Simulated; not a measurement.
# Cu5La, HSE06: a self-consistent calculation at fixed positions

Program: an electronic-structure code (development build), plane waves with its own PAW datasets. The cell is a known structure type with other elements put in, at an estimated volume. It was generated, and needn't be a real material.

## Input

Lengths are in Å, energies in eV and positions fractional. Keys for the starting density, mixing and convergence are left out.

```yaml
crystal:
  lattice:
    - [5.02545922, 0.0, 0.0]
    - [-2.51272911, 4.35217991, 0.0]
    - [0.0, 0.0, 4.12312]
  atoms:
    - { symbol: Cu, position: [0.3333, 0.6667, 0.0], spin: 1.0 }
    - { symbol: Cu, position: [0.6666, 0.3333, 0.0], spin: -1.0 }
    - { symbol: La, position: [0.0, 0.0, 0.0] }
    - { symbol: Cu, position: [0.5, 0.0, 0.5], spin: 1.0 }
    - { symbol: Cu, position: [0.5, 0.5, 0.5], spin: -1.0 }
    - { symbol: Cu, position: [0.0, 0.5, 0.5], spin: 1.0 }
kpoints:
  mp_grid: { grid: [3, 3, 3], shift: [0, 0, 0] }
magnetization:
  spin_polarized: true
scf:
  occupations: { method: gaussian, width: 0.0131 }
hamiltonian:
  pseudopotentials: { kind: paw }
  xc: hse06
basis:
  ecutwfc: 420
```

## Result

The hybrid ran on the mesh above. Its free energy and density were then corrected to a 4×4×5 mesh, by adding the change that a PBE run showed between the two meshes.

- Free energy: -39375.9780 eV per cell, -6562.6630 eV per atom (its zero depends on the PAW datasets)
- Valence electrons: 106
- Spin: collinear
- Total spin moment of the cell: about 0.0 μB

Electrons near each atom are the smooth valence density's integral over a sphere (radii in Å: Cu 1.40, La 1.40). The spheres may overlap, only waves up to 11 Å⁻¹ are summed, and the values aren't ionic charges. The spin moments are the program's own, from other spheres that don't overlap.

| Atom | Electrons | Spin moment, μB |
|---|---|---|
| Cu 1 | 18.81 | 0.07 |
| Cu 2 | 18.81 | 0.07 |
| La 3 | 8.27 | 0.14 |
| Cu 4 | 18.85 | 0.10 |
| Cu 5 | 18.85 | 0.09 |
| Cu 6 | 18.85 | 0.09 |

Long-wave Fourier components of the smooth valence density, as its integral over the cell times exp(-iG·r), in electrons:

| h k l | d, Å | Re | Im |
|---|---|---|---|
| 0 1 0 | 4.352 | -26.8 | 0.00 |
| 1 0 0 | 4.352 | -26.8 | -0.01 |
| 1 -1 0 | 4.352 | -26.8 | -0.01 |
| 0 0 1 | 4.123 | -10.2 | 0.00 |
| 0 1 1 | 2.993 | 3.98 | 0.00 |
| 0 1 -1 | 2.993 | 3.96 | 0.00 |
| 1 0 1 | 2.993 | 3.96 | 0.00 |
| 1 0 -1 | 2.993 | 3.96 | 0.00 |
| 1 -1 1 | 2.993 | 3.96 | 0.00 |
| 1 -1 -1 | 2.993 | 3.96 | 0.00 |
| 1 1 0 | 2.513 | 16.1 | 0.01 |
| 1 -2 0 | 2.513 | 16.1 | 0.01 |
| 2 -1 0 | 2.513 | 16.1 | 0.02 |
| 0 2 0 | 2.176 | 26.2 | 0.00 |

This state isn't known to be the ground state.
